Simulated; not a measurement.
# BiCeAu, r2SCAN: a self-consistent calculation at fixed positions

Program: an electronic-structure code (development build), plane waves with its own PAW datasets. The cell is a known structure type with other elements put in, then strained and with its atoms displaced. It was generated, and needn't be a real material.

## Input

Lengths are in Å, energies in eV and positions fractional. Keys for the starting density, mixing and convergence are left out.

```yaml
crystal:
  lattice:
    - [-0.199566, 3.348445, 3.330386]
    - [3.247019, -0.102203, 3.233024]
    - [3.253522, 3.257586, -0.108707]
  atoms:
    - { symbol: Bi, position: [0.9981, 0.98305, 0.019097] }
    - { symbol: Ce, position: [0.495302, 0.513165, 0.496346] }
    - { symbol: Au, position: [0.251987, 0.256794, 0.241099] }
kpoints:
  mp_grid: { grid: [5, 5, 5], shift: [0.5, 0.5, 0.5] }
magnetization:
  spin_polarized: false
scf:
  occupations: { method: gaussian, width: 0.0165 }
  lower_state_search: standard
hamiltonian:
  pseudopotentials: { kind: paw }
  xc: r2scan
basis:
  ecutwfc: 500
```

## Result

- Free energy: -32165.7882 eV per cell, -10721.9294 eV per atom (its zero depends on the PAW datasets)
- Energy extrapolated to zero smearing: -32165.7881 eV per cell
- Valence electrons: 46
- k-points at the start of the run: 63
- Spin: not polarised

Electrons near each atom are the smooth valence density's integral over a sphere (radii in Å: Bi 1.40, Ce 1.40, Au 1.40). The spheres may overlap, only waves up to 11 Å⁻¹ are summed, and the values aren't ionic charges.

| Atom | Electrons |
|---|---|
| Bi 1 | 13.08 |
| Ce 2 | 9.44 |
| Au 3 | 18.18 |

Long-wave Fourier components of the smooth valence density, as its integral over the cell times exp(-iG·r), in electrons:

| h k l | d, Å | Re | Im |
|---|---|---|---|
| 1 0 0 | 4.012 | 3.31 | -14.5 |
| 0 0 1 | 3.871 | 4.21 | -15.4 |
| 0 1 0 | 3.860 | 2.88 | -12.4 |
| 1 1 1 | 3.706 | 3.51 | 13.9 |
| 1 0 1 | 3.350 | 1.37 | -1.17 |
| 0 1 1 | 3.341 | 1.39 | -0.61 |
| 1 1 0 | 3.331 | 1.32 | 1.48 |
| 1 -1 0 | 2.437 | 18.4 | 0.04 |
| 1 0 -1 | 2.435 | 18.3 | 0.15 |
| 0 1 -1 | 2.369 | 17.4 | 0.11 |
| 2 1 1 | 2.355 | 17.4 | -0.06 |
| 1 1 2 | 2.300 | 16.7 | -0.20 |
| 1 2 1 | 2.289 | 16.6 | -0.08 |
| 1 -1 -1 | 2.083 | 3.06 | 7.42 |

This state isn't known to be the ground state.
